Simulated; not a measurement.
# Au5Se7Sn2, PBE: a self-consistent calculation at fixed positions

Program: an electronic-structure code (development build), plane waves with its own PAW datasets. The cell is a known structure type with other elements put in, then strained and with its atoms displaced. It was generated, and needn't be a real material.

## Input

Lengths are in Å, energies in eV and positions fractional. Keys for the starting density, mixing and convergence are left out.

```yaml
crystal:
  lattice:
    - [-0.00323, 5.656666, 0.000723]
    - [6.345245, -2.83194, 0.004978]
    - [1.258534, -0.001849, -8.864144]
  atoms:
    - { symbol: Au, position: [0.250966, 0.992555, 0.490628] }
    - { symbol: Au, position: [0.406248, 0.301425, 0.070747] }
    - { symbol: Au, position: [0.132379, 0.727506, 0.92831] }
    - { symbol: Au, position: [0.982257, 0.429981, 0.359675] }
    - { symbol: Au, position: [0.568688, 0.576596, 0.643663] }
    - { symbol: Se, position: [0.338773, 0.68951, 0.442041] }
    - { symbol: Se, position: [0.634793, 0.274169, 0.558905] }
    - { symbol: Se, position: [0.470502, 0.989794, 0.000194] }
    - { symbol: Se, position: [0.101572, 0.154126, 0.278076] }
    - { symbol: Se, position: [0.948293, 0.860496, 0.70696] }
    - { symbol: Se, position: [0.808742, 0.553424, 0.142759] }
    - { symbol: Se, position: [0.250924, 0.438638, 0.861888] }
    - { symbol: Sn, position: [0.709484, 0.859332, 0.231671] }
    - { symbol: Sn, position: [0.860594, 0.162893, 0.769297] }
kpoints:
  mp_grid: { grid: [4, 3, 2], shift: [0.5, 0.5, 0.5] }
magnetization:
  spin_polarized: false
scf:
  occupations: { method: fermi_dirac }
  lower_state_search: "off"
hamiltonian:
  pseudopotentials: { kind: paw }
  xc: pbe
basis:
  ecutwfc: 420
```

## Result

- Free energy: -116075.5111 eV per cell, -8291.1079 eV per atom (its zero depends on the PAW datasets)
- Energy extrapolated to zero smearing: -116075.4550 eV per cell
- Valence electrons: 235
- k-points at the start of the run: 12
- Spin: not polarised

Electrons near each atom are the smooth valence density's integral over a sphere (radii in Å: Au 1.40, Se 1.40, Sn 1.40). The spheres may overlap, only waves up to 11 Å⁻¹ are summed, and the values aren't ionic charges.

| Atom | Electrons |
|---|---|
| Au 1 | 18.18 |
| Au 2 | 18.24 |
| Au 3 | 18.24 |
| Au 4 | 18.23 |
| Au 5 | 18.13 |
| Se 6 | 15.43 |
| Se 7 | 15.35 |
| Se 8 | 15.39 |
| Se 9 | 15.47 |
| Se 10 | 15.39 |
| Se 11 | 15.35 |
| Se 12 | 15.40 |
| Sn 13 | 12.33 |
| Sn 14 | 12.38 |

Long-wave Fourier components of the smooth valence density, as its integral over the cell times exp(-iG·r), in electrons:

| h k l | d, Å | Re | Im |
|---|---|---|---|
| 0 0 1 | 8.865 | -5.61 | -1.25 |
| 0 1 0 | 6.281 | -9.97 | -0.23 |
| 0 1 1 | 5.501 | -13.5 | 1.00 |
| 1 -1 0 | 5.160 | 1.32 | -13.9 |
| 1 0 0 | 5.156 | 2.13 | -17.3 |
| 0 1 -1 | 4.817 | 7.83 | -1.63 |
| 1 -1 -1 | 4.576 | 0.97 | -9.01 |
| 1 0 1 | 4.572 | -4.11 | -13.3 |
| 0 0 2 | 4.433 | 11.0 | -0.11 |
| 1 -1 1 | 4.352 | -0.45 | 1.65 |
| 1 0 -1 | 4.350 | -2.25 | -1.10 |
| 0 1 2 | 3.886 | -1.37 | 2.49 |
| 1 -1 -2 | 3.462 | -4.11 | 2.00 |
| 1 0 2 | 3.460 | 1.06 | -4.50 |

This state isn't known to be the ground state.
